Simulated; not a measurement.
# NaCl2, PBE: a self-consistent calculation at fixed positions

Program: an electronic-structure code (development build), plane waves with its own PAW datasets. The cell is a known structure type with other elements put in, at an estimated volume. It was generated, and needn't be a real material.

## Input

Lengths are in Å, energies in eV and positions fractional. Keys for the starting density, mixing and convergence are left out.

```yaml
crystal:
  lattice:
    - [1.894582, 3.28151, 0.0]
    - [-1.894582, 3.28151, 0.0]
    - [0.0, 0.0, 6.13634]
  atoms:
    - { symbol: Na, position: [0.0, 0.0, 0.0] }
    - { symbol: Cl, position: [0.3333, 0.3334, 0.25] }
    - { symbol: Cl, position: [0.6667, 0.6666, 0.75] }
kpoints:
  mp_grid: { grid: [6, 6, 3], shift: [0.0, 0.0, 0.5] }
magnetization:
  spin_polarized: false
scf:
  occupations: { method: methfessel_paxton, width: 0.1157 }
  lower_state_search: "off"
hamiltonian:
  pseudopotentials: { kind: paw }
  xc: pbe
basis:
  ecutwfc: 420
```

## Result

- Free energy: -3647.6521 eV per cell, -1215.8840 eV per atom (its zero depends on the PAW datasets)
- Energy extrapolated to zero smearing: -3647.6531 eV per cell
- Valence electrons: 23
- k-points at the start of the run: 34
- Spin: not polarised

Electrons near each atom are the smooth valence density's integral over a sphere (radii in Å: Na 1.40, Cl 1.28). The spheres may overlap, only waves up to 11 Å⁻¹ are summed, and the values aren't ionic charges.

| Atom | Electrons |
|---|---|
| Na 1 | 8.39 |
| Cl 2 | 6.05 |
| Cl 3 | 6.05 |

Long-wave Fourier components of the smooth valence density, as its integral over the cell times exp(-iG·r), in electrons:

| h k l | d, Å | Re | Im |
|---|---|---|---|
| 0 0 1 | 6.136 | 8.07 | 0.00 |
| 0 1 0 | 3.281 | 2.98 | 0.00 |
| 1 0 0 | 3.281 | 2.98 | 0.00 |
| 1 1 0 | 3.281 | 2.98 | 0.00 |
| 0 0 2 | 3.068 | -0.44 | 0.00 |
| 0 1 1 | 2.894 | 0.84 | 0.00 |
| 0 1 -1 | 2.894 | 12.2 | 0.00 |
| 1 0 1 | 2.894 | 0.84 | 0.00 |
| 1 0 -1 | 2.894 | 12.2 | 0.00 |
| 1 1 1 | 2.894 | 12.2 | 0.00 |
| 1 1 -1 | 2.894 | 0.84 | 0.00 |
| 0 1 2 | 2.241 | 7.63 | 0.00 |
| 0 1 -2 | 2.241 | 7.81 | 0.00 |
| 1 0 2 | 2.241 | 7.63 | 0.00 |

This state isn't known to be the ground state.
